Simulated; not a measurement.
# NbPd3, r2SCAN: a self-consistent calculation at fixed positions

Program: an electronic-structure code (development build), plane waves with its own PAW datasets. The cell is strained, with displaced atoms. It was generated, and needn't be a real material.

## Input

Lengths are in Å, energies in eV and positions fractional. Keys for the starting density, mixing and convergence are left out.

```yaml
crystal:
  lattice:
    - [-0.011175, 3.806857, 0.009863]
    - [3.811573, -0.011175, 0.005664]
    - [1.894445, 1.887822, -3.86895]
  atoms:
    - { symbol: Nb, position: [0.001981, 0.98707, 0.001544] }
    - { symbol: Pd, position: [0.73061, 0.249219, 0.506209] }
    - { symbol: Pd, position: [0.251104, 0.753206, 0.505135] }
    - { symbol: Pd, position: [0.48982, 0.497548, 0.990921] }
kpoints:
  mp_grid: { grid: [5, 5, 5], shift: [0.5, 0.5, 0.5] }
magnetization:
  spin_polarized: false
scf:
  occupations: { method: fermi_dirac }
  lower_state_search: "off"
hamiltonian:
  pseudopotentials: { kind: paw }
  xc: r2scan
basis:
  ecutwfc: 500
```

## Result

- Free energy: -25522.2407 eV per cell, -6380.5602 eV per atom (its zero depends on the PAW datasets)
- Energy extrapolated to zero smearing: -25522.2053 eV per cell
- Valence electrons: 67
- k-points at the start of the run: 63
- Spin: not polarised

Electrons near each atom are the smooth valence density's integral over a sphere (radii in Å: Nb 1.40, Pd 1.40). The spheres may overlap, only waves up to 11 Å⁻¹ are summed, and the values aren't ionic charges.

| Atom | Electrons |
|---|---|
| Nb 1 | 11.44 |
| Pd 2 | 17.71 |
| Pd 3 | 17.71 |
| Pd 4 | 17.73 |

Long-wave Fourier components of the smooth valence density, as its integral over the cell times exp(-iG·r), in electrons:

| h k l | d, Å | Re | Im |
|---|---|---|---|
| 0 0 1 | 3.877 | -5.23 | 1.68 |
| 0 1 0 | 3.425 | -4.83 | 0.42 |
| 1 0 0 | 3.424 | -6.75 | -1.02 |
| 0 1 1 | 3.417 | -5.35 | -0.36 |
| 1 0 1 | 3.410 | -3.47 | -1.69 |
| 1 -1 0 | 2.701 | -4.69 | -1.43 |
| 1 1 1 | 2.686 | -4.75 | 1.49 |
| 1 -1 -1 | 2.218 | 29.9 | 1.27 |
| 1 -1 1 | 2.215 | 29.8 | 0.94 |
| 1 1 0 | 2.214 | 29.8 | 1.82 |
| 1 1 2 | 2.202 | 29.5 | 1.48 |
| 1 0 -1 | 2.143 | -2.91 | 0.01 |
| 0 1 -1 | 2.142 | -4.27 | 0.71 |
| 0 1 2 | 2.136 | -3.84 | -0.79 |

This state isn't known to be the ground state.
